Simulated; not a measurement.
# F3RbCa, PBE: a self-consistent calculation at fixed positions

Program: an electronic-structure code (development build), plane waves with its own PAW datasets. The cell is a known structure type with other elements put in, then strained and with its atoms displaced. It was generated, and needn't be a real material.

## Input

Lengths are in Å, energies in eV and positions fractional. Keys for the starting density, mixing and convergence are left out.

```yaml
crystal:
  lattice:
    - [4.476237, -0.199913, -0.075671]
    - [-0.199913, 4.568223, 0.022546]
    - [-0.075671, 0.022546, 4.350347]
  atoms:
    - { symbol: F, position: [0.950802, 0.5026, 0.536522] }
    - { symbol: F, position: [0.517046, 0.995506, 0.548419] }
    - { symbol: F, position: [0.526699, 0.511444, 0.011243] }
    - { symbol: Rb, position: [0.962424, 0.008997, 0.017365] }
    - { symbol: Ca, position: [0.531909, 0.562001, 0.510169] }
kpoints:
  mp_grid: { grid: [4, 4, 4], shift: [0.0, 0.5, 0.0] }
magnetization:
  spin_polarized: false
scf:
  occupations: { method: gaussian, width: 0.0364 }
  lower_state_search: "off"
hamiltonian:
  pseudopotentials: { kind: paw }
  xc: pbe
basis:
  ecutwfc: 420
```

## Result

- Free energy: -7517.2500 eV per cell, -1503.4500 eV per atom (its zero depends on the PAW datasets)
- Energy extrapolated to zero smearing: -7517.2500 eV per cell
- Valence electrons: 40
- k-points at the start of the run: 32
- Spin: not polarised

Electrons near each atom are the smooth valence density's integral over a sphere (radii in Å: F 0.96, Rb 1.40, Ca 1.40). The spheres may overlap, only waves up to 11 Å⁻¹ are summed, and the values aren't ionic charges.

| Atom | Electrons |
|---|---|
| F 1 | 6.75 |
| F 2 | 6.73 |
| F 3 | 6.73 |
| Rb 4 | 7.46 |
| Ca 5 | 9.10 |

Long-wave Fourier components of the smooth valence density, as the integral over the cell of the density times exp(-iG·r), in electrons:

| h k l | d, Å | Re | Im |
|---|---|---|---|
| 0 1 0 | 4.555 | -7.17 | 3.21 |
| 1 0 0 | 4.461 | -7.91 | 6.62 |
| 0 0 1 | 4.348 | -7.23 | 2.75 |
| 1 -1 0 | 3.337 | 5.04 | 0.88 |
| 1 0 -1 | 3.168 | 5.09 | -0.56 |
| 0 1 1 | 3.158 | 4.09 | -2.36 |
| 0 1 -1 | 3.133 | 4.48 | -2.31 |
| 1 0 1 | 3.063 | 3.94 | -2.35 |
| 1 1 0 | 3.055 | 3.51 | -4.99 |
| 1 -1 -1 | 2.688 | 13.1 | 3.59 |
| 1 -1 1 | 2.609 | 13.1 | -2.56 |
| 1 1 -1 | 2.521 | 12.9 | 6.12 |
| 1 1 1 | 2.479 | 13.4 | 0.10 |
| 0 2 0 | 2.277 | 19.3 | -3.88 |

This state isn't known to be the ground state.
